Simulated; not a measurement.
# Cl6Cs2Pt, a composed functional: a self-consistent calculation at fixed positions

Program: an electronic-structure code (development build), plane waves with its own PAW datasets. The cell is a crystal's, with a point defect. It was generated, and needn't be a real material.

## Input

Lengths are in Å, energies in eV and positions fractional. Keys for the starting density, mixing and convergence are left out.

```yaml
crystal:
  lattice:
    - [-0.024985, 5.05538, 5.077267]
    - [5.043641, -0.015986, 5.068268]
    - [5.071128, 5.073867, -0.043473]
  atoms:
    - { symbol: Cl, position: [0.011071, 3.7e-05, 0.959084] }
    - { symbol: Cs, position: [0.217322, 0.283323, 0.297696] }
    - { symbol: Cs, position: [0.791557, 0.7509, 0.71037] }
    - { symbol: Cl, position: [0.72526, 0.31784, 0.269853] }
    - { symbol: Cl, position: [0.266235, 0.72813, 0.260453] }
    - { symbol: Pt, position: [0.262565, 0.733255, 0.774391] }
    - { symbol: Cl, position: [0.749003, 0.245142, 0.729697] }
    - { symbol: Cl, position: [0.202284, 0.2063, 0.819188] }
    - { symbol: Cl, position: [0.713181, 0.752824, 0.225419] }
kpoints:
  mp_grid: { grid: [3, 3, 3], shift: [0.0, 0.0, 0.5] }
magnetization:
  spin_polarized: false
scf:
  occupations: { method: gaussian, width: 0.0128 }
  lower_state_search: "off"
hamiltonian:
  pseudopotentials: { kind: paw }
  xc: { exchange: { pbe: 0.38, slater: 0.62 }, correlation: pbe }
basis:
  ecutwfc: 420
```

## Result

- Free energy: -29630.9984 eV per cell, -3292.3332 eV per atom (its zero depends on the PAW datasets)
- Energy extrapolated to zero smearing: -29630.9981 eV per cell
- Valence electrons: 78
- k-points at the start of the run: 14
- Spin: not polarised

Electrons near each atom are the smooth valence density's integral over a sphere (radii in Å: Cl 1.28, Cs 1.40, Pt 1.40). The spheres may overlap, only waves up to 11 Å⁻¹ are summed, and the values aren't ionic charges.

| Atom | Electrons |
|---|---|
| Cl 1 | 6.18 |
| Cs 2 | 6.67 |
| Cs 3 | 6.66 |
| Cl 4 | 6.03 |
| Cl 5 | 6.03 |
| Pt 6 | 16.66 |
| Cl 7 | 6.03 |
| Cl 8 | 6.19 |
| Cl 9 | 6.02 |

Long-wave Fourier components of the smooth valence density, as the integral over the cell of the density times exp(-iG·r), in electrons:

| h k l | d, Å | Re | Im |
|---|---|---|---|
| 0 0 1 | 5.899 | 5.81 | 10.3 |
| 1 0 0 | 5.870 | 6.24 | -9.91 |
| 0 1 0 | 5.857 | 1.34 | 10.6 |
| 1 1 1 | 5.832 | 4.62 | 10.4 |
| 1 1 0 | 5.094 | 14.9 | -3.61 |
| 1 0 1 | 5.072 | 13.0 | -0.08 |
| 0 1 1 | 5.070 | -3.63 | 7.69 |
| 1 0 -1 | 3.612 | -4.62 | -7.41 |
| 0 1 -1 | 3.607 | 12.1 | -2.24 |
| 1 1 2 | 3.587 | -5.54 | 6.17 |
| 1 -1 0 | 3.585 | -4.53 | 2.38 |
| 2 1 1 | 3.582 | 12.3 | -8.98 |
| 1 2 1 | 3.575 | -3.50 | 0.35 |
| 1 1 -1 | 3.084 | 4.64 | -10.4 |

This state isn't known to be the ground state.
